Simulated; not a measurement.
# NiAs, PBE: a self-consistent calculation at fixed positions

Program: an electronic-structure code (development build), plane waves with its own PAW datasets. The cell is a known structure type with other elements put in, at an estimated volume. It was generated, and needn't be a real material.

## Input

Lengths are in Å, energies in eV and positions fractional. Keys for the starting density, mixing and convergence are left out.

```yaml
crystal:
  lattice:
    - [3.131094, 0.0, 0.0]
    - [0.0, 3.131094, 0.0]
    - [0.0, 0.0, 3.131094]
  atoms:
    - { symbol: Ni, position: [0.0, 0.0, 0.0] }
    - { symbol: As, position: [0.5, 0.5, 0.5] }
kpoints:
  mp_grid: { grid: [6, 6, 6], shift: [0.0, 0.0, 0.0] }
magnetization:
  spin_polarized: false
scf:
  occupations: { method: fermi_dirac }
  lower_state_search: "off"
hamiltonian:
  pseudopotentials: { kind: paw }
  xc: pbe
basis:
  ecutwfc: 420
```

## Result

- Free energy: -10695.7605 eV per cell, -5347.8803 eV per atom (its zero depends on the PAW datasets)
- Energy extrapolated to zero smearing: -10695.7497 eV per cell
- Valence electrons: 33
- k-points at the start of the run: 20
- Spin: not polarised

Electrons near each atom are the smooth valence density's integral over a sphere (radii in Å: Ni 1.38, As 1.40). The spheres may overlap, only waves up to 11 Å⁻¹ are summed, and the values aren't ionic charges.

| Atom | Electrons |
|---|---|
| Ni 1 | 17.54 |
| As 2 | 13.95 |

Long-wave Fourier components of the smooth valence density, as the integral over the cell of the density times exp(-iG·r), in electrons:

| h k l | d, Å | Re | Im |
|---|---|---|---|
| 0 0 1 | 3.131 | 3.62 | 0.00 |
| 0 1 0 | 3.131 | 3.62 | 0.00 |
| 1 0 0 | 3.131 | 3.62 | 0.00 |
| 0 1 1 | 2.214 | 19.2 | 0.00 |
| 0 1 -1 | 2.214 | 19.2 | 0.00 |
| 1 0 1 | 2.214 | 19.2 | 0.00 |
| 1 0 -1 | 2.214 | 19.2 | 0.00 |
| 1 1 0 | 2.214 | 19.2 | 0.00 |
| 1 -1 0 | 2.214 | 19.2 | 0.00 |
| 1 1 1 | 1.808 | 3.19 | 0.00 |
| 1 1 -1 | 1.808 | 3.19 | 0.00 |
| 1 -1 1 | 1.808 | 3.19 | 0.00 |
| 1 -1 -1 | 1.808 | 3.19 | 0.00 |
| 0 0 2 | 1.565 | 13.7 | 0.00 |

This state isn't known to be the ground state. Spin polarisation was switched off, and a magnetic state may lie much lower.
